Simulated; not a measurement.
# Cs3Cd2As4, a composed functional: a self-consistent calculation at fixed positions

Program: an electronic-structure code (development build), plane waves with its own PAW datasets. The cell is a known structure type with other elements put in, then strained and with its atoms displaced. It was generated, and needn't be a real material.

## Input

Lengths are in Å, energies in eV and positions fractional. Keys for the starting density, mixing and convergence are left out.

```yaml
crystal:
  lattice:
    - [-0.014442, 4.694888, 0.055119]
    - [8.927224, -2.374226, -0.018852]
    - [2.887905, -0.089523, -6.638433]
  atoms:
    - { symbol: Cs, position: [0.159237, 0.295161, 0.416689] }
    - { symbol: Cs, position: [0.862502, 0.720662, 0.585327] }
    - { symbol: Cs, position: [0.008587, 0.986607, 0.001913] }
    - { symbol: Cd, position: [0.327705, 0.667795, 0.976683] }
    - { symbol: Cd, position: [0.645775, 0.345504, 0.044392] }
    - { symbol: As, position: [0.167248, 0.390072, 0.816433] }
    - { symbol: As, position: [0.766518, 0.569329, 0.180121] }
    - { symbol: As, position: [0.507675, 0.00948, 0.655035] }
    - { symbol: As, position: [0.498988, 0.012267, 0.323241] }
kpoints:
  mp_grid: { grid: [4, 3, 3], shift: [0.5, 0.5, 0.0] }
magnetization:
  spin_polarized: false
scf:
  occupations: { method: gaussian, width: 0.0202 }
  lower_state_search: "off"
hamiltonian:
  pseudopotentials: { kind: paw }
  xc: { exchange: r2scan, correlation: pbe }
basis:
  ecutwfc: 500
```

## Result

- Free energy: -53049.5703 eV per cell, -5894.3967 eV per atom (its zero depends on the PAW datasets)
- Energy extrapolated to zero smearing: -53049.5689 eV per cell
- Valence electrons: 127
- k-points at the start of the run: 18
- Spin: not polarised

Electrons near each atom are the smooth valence density's integral over a sphere (radii in Å: Cs 1.40, Cd 1.40, As 1.40). The spheres may overlap, only waves up to 11 Å⁻¹ are summed, and the values aren't ionic charges.

| Atom | Electrons |
|---|---|
| Cs 1 | 6.76 |
| Cs 2 | 6.74 |
| Cs 3 | 6.74 |
| Cd 4 | 18.68 |
| Cd 5 | 18.75 |
| As 6 | 13.93 |
| As 7 | 14.10 |
| As 8 | 13.99 |
| As 9 | 14.00 |

Long-wave Fourier components of the smooth valence density, as its integral over the cell times exp(-iG·r), in electrons:

| h k l | d, Å | Re | Im |
|---|---|---|---|
| 0 1 0 | 8.183 | -11.5 | -3.38 |
| 0 0 1 | 6.640 | 28.1 | -3.16 |
| 0 1 1 | 6.599 | -32.7 | 3.96 |
| 1 0 0 | 4.517 | -23.4 | -0.08 |
| 1 -1 0 | 4.507 | -20.4 | -3.31 |
| 0 1 -1 | 4.374 | -31.3 | -0.84 |
| 0 2 1 | 4.339 | -20.4 | -2.41 |
| 0 2 0 | 4.091 | 15.7 | 2.17 |
| 1 -1 -1 | 3.983 | 24.8 | -0.46 |
| 1 0 1 | 3.895 | 19.2 | 5.71 |
| 0 1 2 | 3.619 | -3.99 | 6.70 |
| 1 0 -1 | 3.592 | -22.2 | -7.51 |
| 1 -2 -1 | 3.570 | 27.0 | 7.59 |
| 1 1 0 | 3.565 | -12.0 | -1.47 |

This state isn't known to be the ground state.
